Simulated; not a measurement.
# Pr2Ru2Ge2H2, PBE: a self-consistent calculation at fixed positions

Program: an electronic-structure code (development build), plane waves with its own PAW datasets. The cell is a known structure type with other elements put in, then strained and with its atoms displaced. It was generated, and needn't be a real material.

## Input

Lengths are in Å, energies in eV and positions fractional. Keys for the starting density, mixing and convergence are left out.

```yaml
crystal:
  lattice:
    - [4.059486, 0.030849, 0.080259]
    - [0.030849, 4.037611, 0.002928]
    - [0.155715, 0.005681, 7.73011]
  atoms:
    - { symbol: Pr, position: [0.257803, 0.223438, 0.159716] }
    - { symbol: Pr, position: [0.745699, 0.773648, 0.825376] }
    - { symbol: Ru, position: [0.759813, 0.223695, 0.455436] }
    - { symbol: Ru, position: [0.227335, 0.731051, 0.503444] }
    - { symbol: Ge, position: [0.284161, 0.271174, 0.621446] }
    - { symbol: Ge, position: [0.734384, 0.730638, 0.331579] }
    - { symbol: H, position: [0.751548, 0.245894, 0.002375] }
    - { symbol: H, position: [0.23502, 0.818889, 0.004906] }
kpoints:
  mp_grid: { grid: [5, 5, 3], shift: [0.5, 0.0, 0.0] }
magnetization:
  spin_polarized: false
scf:
  occupations: { method: fermi_dirac }
  lower_state_search: "off"
hamiltonian:
  pseudopotentials: { kind: paw }
  xc: pbe
basis:
  ecutwfc: 420
```

## Result

- Free energy: -34249.8623 eV per cell, -4281.2328 eV per atom (its zero depends on the PAW datasets)
- Energy extrapolated to zero smearing: -34249.4412 eV per cell
- Valence electrons: 88
- k-points at the start of the run: 38
- Spin: not polarised

Electrons near each atom are the smooth valence density's integral over a sphere (radii in Å: Pr 1.40, Ru 1.40, Ge 1.40, H 0.66). The spheres may overlap, only waves up to 11 Å⁻¹ are summed, and the values aren't ionic charges.

| Atom | Electrons |
|---|---|
| Pr 1 | 10.50 |
| Pr 2 | 10.38 |
| Ru 3 | 15.74 |
| Ru 4 | 15.78 |
| Ge 5 | 13.98 |
| Ge 6 | 13.82 |
| H 7 | 0.66 |
| H 8 | 0.68 |

Long-wave Fourier components of the smooth valence density, as its integral over the cell times exp(-iG·r), in electrons:

| h k l | d, Å | Re | Im |
|---|---|---|---|
| 0 0 1 | 7.726 | -31.8 | -5.67 |
| 1 0 0 | 4.057 | -1.57 | 0.30 |
| 0 1 0 | 4.037 | 0.60 | 0.03 |
| 0 0 2 | 3.863 | 10.4 | 3.30 |
| 1 0 1 | 3.652 | 7.32 | 1.42 |
| 0 1 1 | 3.580 | 3.95 | 0.85 |
| 0 1 -1 | 3.577 | 1.50 | 1.76 |
| 1 0 -1 | 3.534 | -8.02 | 2.78 |
| 1 1 0 | 2.884 | -8.89 | 4.38 |
| 1 0 2 | 2.855 | -28.9 | -5.87 |
| 1 -1 0 | 2.840 | 9.33 | 0.33 |
| 0 1 2 | 2.792 | -20.0 | -3.67 |
| 0 1 -2 | 2.790 | 20.5 | -5.56 |
| 1 0 -2 | 2.743 | 32.5 | -8.71 |

This state isn't known to be the ground state.
